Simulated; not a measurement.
# Se7Al4Li4, a composed functional: a self-consistent calculation at fixed positions

Program: an electronic-structure code (development build), plane waves with its own PAW datasets. The cell is a crystal's, with a point defect. It was generated, and needn't be a real material.

## Input

Lengths are in Å, energies in eV and positions fractional. Keys for the starting density, mixing and convergence are left out.

```yaml
crystal:
  lattice:
    - [6.869672, 0.079828, 0.077789]
    - [0.096712, 7.971713, -0.091295]
    - [0.074377, -0.072052, 6.509042]
  atoms:
    - { symbol: Se, position: [0.057859, 0.105694, 0.635283] }
    - { symbol: Se, position: [0.932923, 0.880768, 0.154248] }
    - { symbol: Se, position: [0.44953, 0.595108, 0.088609] }
    - { symbol: Se, position: [0.544138, 0.389154, 0.632978] }
    - { symbol: Se, position: [0.42587, 0.144218, 0.114555] }
    - { symbol: Se, position: [0.624081, 0.854922, 0.610148] }
    - { symbol: Se, position: [0.895925, 0.37129, 0.093241] }
    - { symbol: Al, position: [0.070617, 0.140788, 0.02036] }
    - { symbol: Al, position: [0.900008, 0.875245, 0.495199] }
    - { symbol: Al, position: [0.39196, 0.640096, 0.497984] }
    - { symbol: Al, position: [0.588018, 0.395984, 0.991835] }
    - { symbol: Li, position: [0.098303, 0.651641, 0.00068] }
    - { symbol: Li, position: [0.914659, 0.39953, 0.500762] }
    - { symbol: Li, position: [0.433484, 0.12796, 0.484648] }
    - { symbol: Li, position: [0.608264, 0.888856, 0.982131] }
kpoints:
  mp_grid: { grid: [3, 3, 3], shift: [0.0, 0.0, 0.5] }
magnetization:
  spin_polarized: false
scf:
  occupations: { method: fermi_dirac }
  lower_state_search: "off"
hamiltonian:
  pseudopotentials: { kind: paw }
  xc: { exchange: { rpw86: 0.49, slater: 0.51 }, correlation: pbe }
basis:
  ecutwfc: 420
```

## Result

- Free energy: -40868.9044 eV per cell, -2724.5936 eV per atom (its zero depends on the PAW datasets)
- Energy extrapolated to zero smearing: -40868.9037 eV per cell
- Valence electrons: 136
- k-points at the start of the run: 14
- Spin: not polarised

Electrons near each atom are the smooth valence density's integral over a sphere (radii in Å: Se 1.40, Al 1.40, Li 1.40). The spheres may overlap, only waves up to 11 Å⁻¹ are summed, and the values aren't ionic charges.

| Atom | Electrons |
|---|---|
| Se 1 | 15.11 |
| Se 2 | 15.23 |
| Se 3 | 15.36 |
| Se 4 | 15.17 |
| Se 5 | 15.10 |
| Se 6 | 15.34 |
| Se 7 | 15.30 |
| Al 8 | 2.24 |
| Al 9 | 2.74 |
| Al 10 | 1.90 |
| Al 11 | 3.17 |
| Li 12 | 2.71 |
| Li 13 | 2.48 |
| Li 14 | 2.81 |
| Li 15 | 2.84 |

Long-wave Fourier components of the smooth valence density, as its integral over the cell times exp(-iG·r), in electrons:

| h k l | d, Å | Re | Im |
|---|---|---|---|
| 0 1 0 | 7.968 | 7.01 | -10.5 |
| 1 0 0 | 6.867 | -13.0 | 13.4 |
| 0 0 1 | 6.506 | 13.1 | -6.52 |
| 1 1 0 | 5.265 | 9.42 | -6.01 |
| 1 -1 0 | 5.141 | 25.7 | 1.52 |
| 0 1 -1 | 5.097 | -16.7 | -2.40 |
| 0 1 1 | 4.984 | -6.96 | 3.49 |
| 1 0 1 | 4.779 | 1.14 | -12.6 |
| 1 0 -1 | 4.669 | 6.52 | 3.21 |
| 1 -1 1 | 4.098 | -21.0 | 5.00 |
| 1 1 1 | 4.098 | 11.6 | 6.85 |
| 1 1 -1 | 4.088 | -8.27 | 0.17 |
| 0 2 0 | 3.984 | 4.18 | 13.7 |
| 1 -1 -1 | 3.972 | -3.55 | -14.8 |

This state isn't known to be the ground state.
